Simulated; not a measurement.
# Nb2Te8, PBE: a self-consistent calculation at fixed positions

Program: an electronic-structure code (development build), plane waves with its own PAW datasets. The cell is disordered. It was generated, and needn't be a real material.

## Input

Lengths are in Å, energies in eV and positions fractional. Keys for the starting density, mixing and convergence are left out.

```yaml
crystal:
  lattice:
    - [6.759382, -0.421813, -0.623554]
    - [0.67575, 7.000498, 1.408793]
    - [0.810177, 0.121361, 6.766437]
  atoms:
    - { symbol: Nb, position: [0.897826, 0.573093, 0.220023] }
    - { symbol: Nb, position: [0.107023, 0.167447, 0.089757] }
    - { symbol: Te, position: [0.218924, 0.782767, 0.869846] }
    - { symbol: Te, position: [0.424711, 0.475325, 0.196007] }
    - { symbol: Te, position: [0.528575, 0.176645, 0.582392] }
    - { symbol: Te, position: [0.721419, 0.395932, 0.862778] }
    - { symbol: Te, position: [0.681685, 0.780425, 0.548678] }
    - { symbol: Te, position: [0.244133, 0.779691, 0.416941] }
    - { symbol: Te, position: [0.557244, 0.954752, 0.080003] }
    - { symbol: Te, position: [0.042421, 0.162342, 0.608192] }
kpoints:
  mp_grid: { grid: [3, 3, 3], shift: [0.0, 0.0, 0.0] }
magnetization:
  spin_polarized: false
scf:
  occupations: { method: fermi_dirac }
  lower_state_search: "off"
hamiltonian:
  pseudopotentials: { kind: paw }
  xc: pbe
basis:
  ecutwfc: 420
```

## Result

- Free energy: -64937.8317 eV per cell, -6493.7832 eV per atom (its zero depends on the PAW datasets)
- Energy extrapolated to zero smearing: -64937.6166 eV per cell
- Valence electrons: 154
- k-points at the start of the run: 14
- Spin: not polarised

Electrons near each atom are the smooth valence density's integral over a sphere (radii in Å: Nb 1.40, Te 1.40). The spheres may overlap, only waves up to 11 Å⁻¹ are summed, and the values aren't ionic charges.

| Atom | Electrons |
|---|---|
| Nb 1 | 10.83 |
| Nb 2 | 10.82 |
| Te 3 | 13.96 |
| Te 4 | 13.94 |
| Te 5 | 13.95 |
| Te 6 | 13.95 |
| Te 7 | 13.96 |
| Te 8 | 13.96 |
| Te 9 | 13.94 |
| Te 10 | 13.92 |

Long-wave Fourier components of the smooth valence density, as its integral over the cell times exp(-iG·r), in electrons:

| h k l | d, Å | Re | Im |
|---|---|---|---|
| 0 1 0 | 6.991 | 5.82 | 5.36 |
| 1 0 0 | 6.799 | -13.5 | -4.11 |
| 0 0 1 | 6.641 | -1.57 | -2.85 |
| 0 1 1 | 5.462 | 1.06 | 8.28 |
| 1 1 0 | 4.897 | 8.73 | -16.6 |
| 1 -1 0 | 4.851 | -11.3 | -6.62 |
| 1 0 1 | 4.807 | -10.1 | 2.54 |
| 1 0 -1 | 4.697 | 9.73 | -6.11 |
| 0 1 -1 | 4.354 | -20.4 | -16.5 |
| 1 1 1 | 4.314 | 13.3 | 5.75 |
| 1 -1 -1 | 4.204 | -17.5 | 4.29 |
| 1 -1 1 | 3.682 | -0.66 | -10.6 |
| 1 1 -1 | 3.651 | -3.11 | -17.4 |
| 0 2 0 | 3.495 | -18.0 | 0.43 |

This state isn't known to be the ground state.
